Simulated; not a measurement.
# Al4Pt4As4, r2SCAN with spin-orbit coupling: a self-consistent calculation at fixed positions

Program: an electronic-structure code (development build), plane waves with its own PAW datasets. The cell is a known structure type with other elements put in, then strained and with its atoms displaced. It was generated, and needn't be a real material.

## Input

Lengths are in Å, energies in eV and positions fractional. Keys for the starting density, mixing and convergence are left out.

```yaml
crystal:
  lattice:
    - [6.846546, -0.076774, -0.046421]
    - [-0.047642, 4.306265, 0.017408]
    - [-0.050126, 0.030291, 7.352489]
  atoms:
    - { symbol: Al, position: [0.144487, 0.254077, 0.054618] }
    - { symbol: Al, position: [0.346716, 0.784941, 0.588104] }
    - { symbol: Al, position: [0.630867, 0.282976, 0.416679] }
    - { symbol: Al, position: [0.834766, 0.747513, 0.942317] }
    - { symbol: Pt, position: [0.291632, 0.224194, 0.388103] }
    - { symbol: Pt, position: [0.205907, 0.76087, 0.880215] }
    - { symbol: Pt, position: [0.773014, 0.252353, 0.123282] }
    - { symbol: Pt, position: [0.70083, 0.73346, 0.611719] }
    - { symbol: As, position: [0.041752, 0.279906, 0.660296] }
    - { symbol: As, position: [0.474584, 0.770037, 0.193043] }
    - { symbol: As, position: [0.523793, 0.23266, 0.809702] }
    - { symbol: As, position: [0.980649, 0.735514, 0.309729] }
kpoints:
  mp_grid: { grid: [3, 4, 3], shift: [0.5, 0.5, 0.5] }
magnetization:
  noncollinear: true
  spin_orbit: true
scf:
  occupations: { method: fermi_dirac, width: 0.0681 }
hamiltonian:
  pseudopotentials: { kind: paw_fr }
  xc: r2scan
basis:
  ecutwfc: 500
```

## Result

- Free energy: -71657.9780 eV per cell, -5971.4982 eV per atom (its zero depends on the PAW datasets)
- Energy extrapolated to zero smearing: -71657.9474 eV per cell
- Valence electrons: 144
- k-points at the start of the run: 18
- Spin: spinor wavefunctions, with every site's spin moment under 0.01 μB

Electrons near each atom are the smooth valence density's integral over a sphere (radii in Å: Al 1.40, Pt 1.40, As 1.40). The spheres may overlap, only waves up to 11 Å⁻¹ are summed, and the values aren't ionic charges.

| Atom | Electrons |
|---|---|
| Al 1 | 2.14 |
| Al 2 | 2.44 |
| Al 3 | 2.49 |
| Al 4 | 2.15 |
| Pt 5 | 17.18 |
| Pt 6 | 17.13 |
| Pt 7 | 17.13 |
| Pt 8 | 17.08 |
| As 9 | 13.80 |
| As 10 | 13.80 |
| As 11 | 13.80 |
| As 12 | 13.76 |

Long-wave Fourier components of the smooth valence density, as its integral over the cell times exp(-iG·r), in electrons:

| h k l | d, Å | Re | Im |
|---|---|---|---|
| 0 0 1 | 7.352 | -3.54 | -1.42 |
| 1 0 0 | 6.845 | -2.89 | -1.81 |
| 1 0 -1 | 5.044 | -8.33 | 2.01 |
| 1 0 1 | 4.976 | -3.16 | 1.15 |
| 0 1 0 | 4.305 | 0.99 | 0.21 |
| 0 1 1 | 3.728 | 7.25 | -0.54 |
| 0 1 -1 | 3.702 | -2.65 | 3.99 |
| 1 -1 0 | 3.681 | -5.30 | -5.81 |
| 0 0 2 | 3.676 | -22.1 | -2.22 |
| 1 1 0 | 3.608 | -5.74 | -2.69 |
| 2 0 0 | 3.422 | -2.59 | -6.59 |
| 1 -1 -1 | 3.310 | -33.5 | -3.18 |
| 1 -1 1 | 3.273 | -34.8 | 0.11 |
| 1 0 -2 | 3.257 | -35.0 | 0.28 |

This state isn't known to be the ground state.
